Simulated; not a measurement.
# U2Si4, PBEsol: a self-consistent calculation at fixed positions

Program: an electronic-structure code (development build), plane waves with its own PAW datasets. The cell matches entry 1530705 of the Crystallography Open Database, at 1.008 times its volume per atom.

## Input

Lengths are in Å, energies in eV and positions fractional. Keys for the starting density, mixing and convergence are left out.

```yaml
crystal:
  lattice:
    - [0.0, 3.932145, 0.0]
    - [3.932145, 0.0, 0.0]
    - [1.966073, 1.966073, -7.095307]
  atoms:
    - { symbol: U, position: [0.0, 0.0, 0.0] }
    - { symbol: U, position: [0.75, 0.25, 0.5] }
    - { symbol: Si, position: [0.41, 0.41, 0.18] }
    - { symbol: Si, position: [0.16, 0.66, 0.68] }
    - { symbol: Si, position: [0.34, 0.84, 0.32] }
    - { symbol: Si, position: [0.59, 0.59, 0.82] }
kpoints:
  mp_grid: { grid: [5, 5, 3], shift: [0.0, 0.0, 0.5] }
magnetization:
  spin_polarized: false
scf:
  occupations: { method: fermi_dirac }
  lower_state_search: "off"
hamiltonian:
  pseudopotentials: { kind: paw }
  xc: pbesol
basis:
  ecutwfc: 420
```

## Result

- Free energy: -30299.6191 eV per cell, -5049.9365 eV per atom (its zero depends on the PAW datasets)
- Energy extrapolated to zero smearing: -30299.4144 eV per cell
- Valence electrons: 44
- k-points at the start of the run: 24
- Spin: not polarised

Electrons near each atom are the smooth valence density's integral over a sphere (radii in Å: U 1.40, Si 1.40). The spheres may overlap, only waves up to 11 Å⁻¹ are summed, and the values aren't ionic charges.

| Atom | Electrons |
|---|---|
| U 1 | 10.91 |
| U 2 | 10.91 |
| Si 3 | 3.85 |
| Si 4 | 3.85 |
| Si 5 | 3.85 |
| Si 6 | 3.85 |

Long-wave Fourier components of the smooth valence density, as the integral over the cell of the density times exp(-iG·r), in electrons:

| h k l | d, Å | Re | Im |
|---|---|---|---|
| 0 1 0 | 3.789 | 4.47 | -4.47 |
| 0 1 1 | 3.789 | 4.47 | 4.47 |
| 1 0 0 | 3.789 | 4.47 | 4.47 |
| 1 0 1 | 3.789 | 4.47 | -4.47 |
| 0 0 2 | 3.548 | 9.72 | 0.00 |
| 0 1 -1 | 3.024 | 5.78 | 5.78 |
| 1 0 -1 | 3.024 | 5.78 | -5.78 |
| 0 1 2 | 3.024 | 5.78 | -5.78 |
| 1 0 2 | 3.024 | 5.78 | 5.78 |
| 1 -1 1 | 2.589 | 9.07 | 0.00 |
| 1 -1 -1 | 2.589 | 9.07 | 0.00 |
| 1 1 0 | 2.589 | 9.07 | 0.00 |
| 1 1 2 | 2.589 | 9.07 | 0.00 |
| 0 1 3 | 2.301 | 3.66 | 3.66 |

This state isn't known to be the ground state.
